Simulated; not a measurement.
# Ho2Cl2O4H4, PBE: a self-consistent calculation at fixed positions

Program: an electronic-structure code (development build), plane waves with its own PAW datasets. The cell is disordered. It was generated, and needn't be a real material.

## Input

Lengths are in Å, energies in eV and positions fractional. Keys for the starting density, mixing and convergence are left out.

```yaml
crystal:
  lattice:
    - [5.51154, 0.048341, 0.332669]
    - [0.467856, 4.337757, -0.754758]
    - [-0.65256, 0.482492, 6.015588]
  atoms:
    - { symbol: Ho, position: [0.94225, 0.354411, 0.756031] }
    - { symbol: Ho, position: [0.247589, 0.204395, 0.263715] }
    - { symbol: Cl, position: [0.759387, 0.978198, 0.353971] }
    - { symbol: Cl, position: [0.432563, 0.722329, 0.547347] }
    - { symbol: O, position: [0.993884, 0.72748, 0.128971] }
    - { symbol: O, position: [0.539048, 0.35041, 0.970138] }
    - { symbol: H, position: [0.404565, 0.648975, 0.101921] }
    - { symbol: H, position: [0.106253, 0.765945, 0.42621] }
    - { symbol: O, position: [0.531087, 0.818355, 0.881744] }
    - { symbol: O, position: [0.447065, 0.204508, 0.681677] }
    - { symbol: H, position: [0.699366, 0.733393, 0.09381] }
    - { symbol: H, position: [0.802386, 0.854016, 0.634278] }
kpoints:
  mp_grid: { grid: [4, 4, 3], shift: [0.5, 0.0, 0.0] }
magnetization:
  spin_polarized: false
scf:
  occupations: { method: fermi_dirac }
  lower_state_search: "off"
hamiltonian:
  pseudopotentials: { kind: paw }
  xc: pbe
basis:
  ecutwfc: 420
```

## Result

- Free energy: -27114.5853 eV per cell, -2259.5488 eV per atom (its zero depends on the PAW datasets)
- Energy extrapolated to zero smearing: -27113.8583 eV per cell
- Valence electrons: 84
- k-points at the start of the run: 24
- Spin: not polarised

Electrons near each atom are the smooth valence density's integral over a sphere (radii in Å: Ho 1.40, Cl 1.28, O 0.95, H 0.66). The spheres may overlap, only waves up to 11 Å⁻¹ are summed, and the values aren't ionic charges.

| Atom | Electrons |
|---|---|
| Ho 1 | 18.78 |
| Ho 2 | 18.84 |
| Cl 3 | 6.31 |
| Cl 4 | 6.22 |
| O 5 | 5.49 |
| O 6 | 5.37 |
| H 7 | 0.48 |
| H 8 | 0.50 |
| O 9 | 5.36 |
| O 10 | 5.38 |
| H 11 | 0.47 |
| H 12 | 0.57 |

Long-wave Fourier components of the smooth valence density, as its integral over the cell times exp(-iG·r), in electrons:

| h k l | d, Å | Re | Im |
|---|---|---|---|
| 0 0 1 | 6.034 | 1.15 | 2.23 |
| 1 0 0 | 5.488 | 1.64 | -6.73 |
| 0 1 0 | 4.383 | -1.43 | -19.8 |
| 1 0 -1 | 4.136 | 17.5 | 2.23 |
| 1 0 1 | 3.988 | -16.9 | 4.79 |
| 0 1 -1 | 3.724 | -8.60 | 15.3 |
| 1 1 0 | 3.604 | -19.3 | -9.42 |
| 0 1 1 | 3.391 | -2.81 | -12.1 |
| 1 -1 0 | 3.269 | 2.61 | 2.47 |
| 1 1 -1 | 3.248 | -13.8 | -5.60 |
| 0 0 2 | 3.017 | -23.0 | 1.81 |
| 1 1 1 | 2.961 | 14.7 | 7.38 |
| 1 -1 1 | 2.939 | -10.7 | -30.3 |
| 1 -1 -1 | 2.815 | 9.47 | 18.3 |

This state isn't known to be the ground state.
